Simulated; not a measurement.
# HSnGaY, r2SCAN: a self-consistent calculation at fixed positions

Program: an electronic-structure code (development build), plane waves with its own PAW datasets. The cell is a known structure type with other elements put in, at an estimated volume. It was generated, and needn't be a real material.

## Input

Lengths are in Å, energies in eV and positions fractional. Keys for the starting density, mixing and convergence are left out.

```yaml
crystal:
  lattice:
    - [2.227009, 3.857287, 0.0]
    - [-2.227009, 3.857287, 0.0]
    - [0.0, 0.0, 5.045862]
  atoms:
    - { symbol: H, position: [0.6667, 0.6666, 0.964] }
    - { symbol: Sn, position: [0.3333, 0.3334, 0.4465] }
    - { symbol: Ga, position: [0.6667, 0.6666, 0.6164] }
    - { symbol: "Y", position: [0.0, 0.0, 0.0] }
kpoints:
  mp_grid: { grid: [5, 5, 4], shift: [0.0, 0.0, 0.0] }
magnetization:
  spin_polarized: false
scf:
  occupations: { method: fermi_dirac }
  lower_state_search: "off"
hamiltonian:
  pseudopotentials: { kind: paw }
  xc: r2scan
basis:
  ecutwfc: 500
```

## Result

- Free energy: -13705.5655 eV per cell, -3426.3914 eV per atom (its zero depends on the PAW datasets)
- Energy extrapolated to zero smearing: -13705.5252 eV per cell
- Valence electrons: 39
- k-points at the start of the run: 33
- Spin: not polarised

Electrons near each atom are the smooth valence density's integral over a sphere (radii in Å: H 0.66, Sn 1.40, Ga 1.40, Y 1.40). The spheres may overlap, only waves up to 11 Å⁻¹ are summed, and the values aren't ionic charges.

| Atom | Electrons |
|---|---|
| H 1 | 0.65 |
| Sn 2 | 12.32 |
| Ga 3 | 12.15 |
| Y 4 | 8.69 |

Long-wave Fourier components of the smooth valence density, as its integral over the cell times exp(-iG·r), in electrons:

| h k l | d, Å | Re | Im |
|---|---|---|---|
| 0 0 1 | 5.046 | -10.2 | 3.95 |
| 0 1 0 | 3.857 | -3.89 | 1.03 |
| 1 0 0 | 3.857 | -3.88 | 1.03 |
| 1 1 0 | 3.857 | -3.88 | -1.03 |
| 0 1 1 | 3.064 | 4.42 | -0.30 |
| 0 1 -1 | 3.064 | 20.1 | 3.20 |
| 1 0 1 | 3.064 | 4.41 | -0.30 |
| 1 0 -1 | 3.064 | 20.1 | 3.20 |
| 1 1 1 | 3.064 | 20.1 | -3.20 |
| 1 1 -1 | 3.064 | 4.41 | 0.30 |
| 0 0 2 | 2.523 | 11.0 | -3.67 |
| 1 2 0 | 2.227 | 17.4 | 0.00 |
| 1 -1 0 | 2.227 | 17.4 | 0.00 |
| 2 1 0 | 2.227 | 17.4 | 0.00 |

This state isn't known to be the ground state.
